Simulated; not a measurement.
# Mo, a composed functional: a self-consistent calculation at fixed positions

Program: an electronic-structure code (development build), plane waves with its own PAW datasets. The system is an isolated atom, molecule or cluster in a periodic box.

## Input

Lengths are in Å, energies in eV and positions fractional. Keys for the starting density, mixing and convergence are left out.

```yaml
crystal:
  lattice:
    - [7.468589, 0.0, 0.0]
    - [0.0, 7.468589, 0.0]
    - [0.0, 0.0, 7.468589]
  atoms:
    - { symbol: Mo, position: [0.5, 0.5, 0.5], spin: 1.0 }
kpoints:
  mp_grid: { grid: [1, 1, 1], shift: [0.0, 0.0, 0.0] }
magnetization:
  spin_polarized: true
scf:
  occupations: { method: gaussian, width: 0.0486 }
  lower_state_search: "off"
hamiltonian:
  pseudopotentials: { kind: paw }
  xc: { exchange: r2scan, correlation: pbesol }
basis:
  ecutwfc: 500
```

## Result

- Free energy: -4969.2427 eV per cell, -4969.2427 eV per atom (its zero depends on the PAW datasets)
- Valence electrons: 14
- Spin: collinear
- Total spin moment of the cell: about 6.0 μB

Electrons near each atom are the smooth valence density's integral over a sphere (radii in Å: Mo 1.40). The spheres may overlap, only waves up to 11 Å⁻¹ are summed, and the values aren't ionic charges. The spin moments are the program's own, from other spheres that don't overlap.

| Atom | Electrons | Spin moment, μB |
|---|---|---|
| Mo 1 | 12.26 | 5.94 |

Long-wave Fourier components of the smooth valence density, as its integral over the cell times exp(-iG·r), in electrons:

| h k l | d, Å | Re | Im |
|---|---|---|---|
| 0 0 1 | 7.469 | -12.5 | 0.00 |
| 0 1 0 | 7.469 | -12.5 | 0.00 |
| 1 0 0 | 7.469 | -12.5 | 0.00 |
| 0 1 1 | 5.281 | 11.3 | 0.00 |
| 0 1 -1 | 5.281 | 11.3 | 0.00 |
| 1 0 1 | 5.281 | 11.3 | 0.00 |
| 1 0 -1 | 5.281 | 11.3 | 0.00 |
| 1 1 0 | 5.281 | 11.3 | 0.00 |
| 1 -1 0 | 5.281 | 11.3 | 0.00 |
| 1 1 1 | 4.312 | -10.3 | 0.00 |
| 1 1 -1 | 4.312 | -10.3 | 0.00 |
| 1 -1 1 | 4.312 | -10.3 | 0.00 |
| 1 -1 -1 | 4.312 | -10.3 | 0.00 |
| 0 0 2 | 3.734 | 9.41 | 0.00 |

This state isn't known to be the ground state.
